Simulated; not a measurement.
# I2W2H2, r2SCAN: a self-consistent calculation at fixed positions

Program: an electronic-structure code (development build), plane waves with its own PAW datasets. The cell is a known structure type with other elements put in, at an estimated volume. It was generated, and needn't be a real material.

## Input

Lengths are in Å, energies in eV and positions fractional. Keys for the starting density, mixing and convergence are left out.

```yaml
crystal:
  lattice:
    - [4.317886, 0.0, 0.0]
    - [0.0, 4.317886, 0.0]
    - [0.0, 0.0, 7.04086]
  atoms:
    - { symbol: I, position: [0.25, 0.25, 0.6556] }
    - { symbol: I, position: [0.75, 0.75, 0.3444] }
    - { symbol: W, position: [0.25, 0.25, 0.196] }
    - { symbol: W, position: [0.75, 0.75, 0.804] }
    - { symbol: H, position: [0.75, 0.25, 0.0] }
    - { symbol: H, position: [0.25, 0.75, 0.0] }
kpoints:
  mp_grid: { grid: [4, 4, 3], shift: [0.5, 0.5, 0.0] }
magnetization:
  spin_polarized: false
scf:
  occupations: { method: fermi_dirac }
  lower_state_search: "off"
hamiltonian:
  pseudopotentials: { kind: paw }
  xc: r2scan
total_charge: 1
basis:
  ecutwfc: 500
```

## Result

- Free energy: -35879.8301 eV per cell, -5979.9717 eV per atom (its zero depends on the PAW datasets)
- Energy extrapolated to zero smearing: -35879.6379 eV per cell
- Valence electrons: 63
- k-points at the start of the run: 6
- Spin: not polarised

Electrons near each atom are the smooth valence density's integral over a sphere (radii in Å: I 1.40, W 1.40, H 0.66). The spheres may overlap, only waves up to 11 Å⁻¹ are summed, and the values aren't ionic charges.

| Atom | Electrons |
|---|---|
| I 1 | 14.88 |
| I 2 | 14.88 |
| W 3 | 11.64 |
| W 4 | 11.64 |
| H 5 | 0.50 |
| H 6 | 0.50 |

Long-wave Fourier components of the smooth valence density, as its integral over the cell times exp(-iG·r), in electrons:

| h k l | d, Å | Re | Im |
|---|---|---|---|
| 0 0 1 | 7.041 | -7.01 | 0.00 |
| 0 1 1 | 3.681 | 2.86 | 0.00 |
| 0 1 -1 | 3.681 | -2.86 | 0.00 |
| 1 0 1 | 3.681 | 2.86 | 0.00 |
| 1 0 -1 | 3.681 | -2.86 | 0.00 |
| 0 0 2 | 3.520 | -20.2 | 0.00 |
| 1 1 0 | 3.053 | -33.7 | 0.00 |
| 1 -1 0 | 3.053 | 33.7 | 0.00 |
| 1 1 1 | 2.801 | 7.43 | 0.00 |
| 1 1 -1 | 2.801 | 7.43 | 0.00 |
| 1 -1 1 | 2.801 | -7.43 | 0.00 |
| 1 -1 -1 | 2.801 | -7.43 | 0.00 |
| 0 1 2 | 2.728 | -25.1 | 0.00 |
| 0 1 -2 | 2.728 | 25.1 | 0.00 |

This state isn't known to be the ground state.
